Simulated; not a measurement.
# CeIn7CoLi4Au2, PBE: a self-consistent calculation at fixed positions

Program: an electronic-structure code (development build), plane waves with its own PAW datasets. The cell is a stack of two films. It was generated, and needn't be a real material.

## Input

Lengths are in Å, energies in eV and positions fractional. Keys for the starting density, mixing and convergence are left out.

```yaml
crystal:
  lattice:
    - [4.746461, 0.001847, 0.017509]
    - [-0.001847, -4.690797, -0.070378]
    - [0.054253, 0.218063, 14.34561]
  atoms:
    - { symbol: Ce, position: [0.946308, 0.580902, 0.234354] }
    - { symbol: In, position: [0.494076, 0.584133, 0.391362] }
    - { symbol: In, position: [0.947548, 0.06962, 0.386221] }
    - { symbol: In, position: [0.4819, 0.643293, 0.039704] }
    - { symbol: In, position: [0.976893, 0.036512, 0.044204] }
    - { symbol: Co, position: [0.992224, 0.680269, 0.47037] }
    - { symbol: In, position: [0.447346, 0.093276, 0.201071] }
    - { symbol: In, position: [0.234265, 0.350472, 0.587852] }
    - { symbol: In, position: [0.742204, 0.799432, 0.821339] }
    - { symbol: Li, position: [0.256157, 0.793254, 0.717232] }
    - { symbol: Li, position: [0.779131, 0.320376, 0.941834] }
    - { symbol: Au, position: [0.710858, 0.361428, 0.707158] }
    - { symbol: Au, position: [0.210961, 0.819204, 0.936338] }
    - { symbol: Li, position: [0.793625, 0.829783, 0.584781] }
    - { symbol: Li, position: [0.247198, 0.341106, 0.832803] }
kpoints:
  mp_grid: { grid: [4, 4, 2], shift: [0.0, 0.5, 0.0] }
magnetization:
  spin_polarized: false
scf:
  occupations: { method: fermi_dirac, width: 0.0356 }
  lower_state_search: "off"
hamiltonian:
  pseudopotentials: { kind: paw }
  xc: pbe
basis:
  ecutwfc: 420
```

## Result

- Free energy: -78000.4579 eV per cell, -5200.0305 eV per atom (its zero depends on the PAW datasets)
- Energy extrapolated to zero smearing: -78000.4260 eV per cell
- Valence electrons: 170
- k-points at the start of the run: 16
- Spin: not polarised

Electrons near each atom are the smooth valence density's integral over a sphere (radii in Å: Ce 1.40, In 1.40, Co 1.39, Li 1.40, Au 1.40). The spheres may overlap, only waves up to 11 Å⁻¹ are summed, and the values aren't ionic charges.

| Atom | Electrons |
|---|---|
| Ce 1 | 9.32 |
| In 2 | 11.50 |
| In 3 | 11.64 |
| In 4 | 12.00 |
| In 5 | 12.08 |
| Co 6 | 16.81 |
| In 7 | 11.45 |
| In 8 | 11.44 |
| In 9 | 11.55 |
| Li 10 | 2.65 |
| Li 11 | 3.05 |
| Au 12 | 17.83 |
| Au 13 | 18.60 |
| Li 14 | 3.07 |
| Li 15 | 2.68 |

Long-wave Fourier components of the smooth valence density, as its integral over the cell times exp(-iG·r), in electrons:

| h k l | d, Å | Re | Im |
|---|---|---|---|
| 0 0 1 | 14.340 | 1.44 | 1.67 |
| 0 0 2 | 7.170 | 14.5 | 11.3 |
| 0 0 3 | 4.780 | 9.34 | -12.2 |
| 1 0 0 | 4.746 | 13.7 | 3.27 |
| 0 1 0 | 4.689 | -7.62 | 22.0 |
| 1 0 1 | 4.516 | -21.4 | -11.2 |
| 0 1 -1 | 4.497 | 20.0 | 21.1 |
| 1 0 -1 | 4.496 | -4.60 | -5.86 |
| 0 1 1 | 4.418 | 26.5 | 2.23 |
| 0 1 -2 | 3.980 | 32.3 | 19.7 |
| 1 0 2 | 3.971 | 19.1 | -13.2 |
| 1 0 -2 | 3.944 | 21.1 | -35.4 |
| 0 1 2 | 3.871 | -24.6 | 32.0 |
| 0 0 4 | 3.585 | 9.31 | 20.3 |

This state isn't known to be the ground state.
